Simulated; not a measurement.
# LaSi6, PBE: a self-consistent calculation at fixed positions

Program: an electronic-structure code (development build), plane waves with its own PAW datasets. The cell is a known structure type with other elements put in, at an estimated volume. It was generated, and needn't be a real material.

## Input

Lengths are in Å, energies in eV and positions fractional. Keys for the starting density, mixing and convergence are left out.

```yaml
crystal:
  lattice:
    - [4.997015, 0.0, 0.0]
    - [0.0, 4.997015, 0.0]
    - [0.0, 0.0, 4.997015]
  atoms:
    - { symbol: La, position: [0.0, 0.0, 0.0] }
    - { symbol: Si, position: [0.5, 0.5, 0.2021] }
    - { symbol: Si, position: [0.5, 0.5, 0.7979] }
    - { symbol: Si, position: [0.2021, 0.5, 0.5] }
    - { symbol: Si, position: [0.7979, 0.5, 0.5] }
    - { symbol: Si, position: [0.5, 0.2021, 0.5] }
    - { symbol: Si, position: [0.5, 0.7979, 0.5] }
kpoints:
  mp_grid: { grid: [4, 4, 4], shift: [0.5, 0.5, 0.5] }
magnetization:
  spin_polarized: false
scf:
  occupations: { method: fermi_dirac }
  lower_state_search: "off"
hamiltonian:
  pseudopotentials: { kind: paw }
  xc: pbe
basis:
  ecutwfc: 420
```

## Result

- Free energy: -10053.4838 eV per cell, -1436.2120 eV per atom (its zero depends on the PAW datasets)
- Energy extrapolated to zero smearing: -10053.4270 eV per cell
- Valence electrons: 35
- k-points at the start of the run: 4
- Spin: not polarised

Electrons near each atom are the smooth valence density's integral over a sphere (radii in Å: La 1.40, Si 1.40). The spheres may overlap, only waves up to 11 Å⁻¹ are summed, and the values aren't ionic charges.

| Atom | Electrons |
|---|---|
| La 1 | 8.10 |
| Si 2 | 4.80 |
| Si 3 | 4.80 |
| Si 4 | 4.80 |
| Si 5 | 4.80 |
| Si 6 | 4.80 |
| Si 7 | 4.80 |

Long-wave Fourier components of the smooth valence density, as its integral over the cell times exp(-iG·r), in electrons:

| h k l | d, Å | Re | Im |
|---|---|---|---|
| 0 0 1 | 4.997 | -1.65 | 0.00 |
| 0 1 0 | 4.997 | -1.65 | 0.00 |
| 1 0 0 | 4.997 | -1.65 | 0.00 |
| 0 1 1 | 3.533 | 6.43 | 0.00 |
| 0 1 -1 | 3.533 | 6.43 | 0.00 |
| 1 0 1 | 3.533 | 6.43 | 0.00 |
| 1 0 -1 | 3.533 | 6.43 | 0.00 |
| 1 1 0 | 3.533 | 6.43 | 0.00 |
| 1 -1 0 | 3.533 | 6.43 | 0.00 |
| 1 1 1 | 2.885 | 5.31 | 0.00 |
| 1 1 -1 | 2.885 | 5.31 | 0.00 |
| 1 -1 1 | 2.885 | 5.31 | 0.00 |
| 1 -1 -1 | 2.885 | 5.31 | 0.00 |
| 0 0 2 | 2.498 | 4.41 | 0.00 |

This state isn't known to be the ground state.
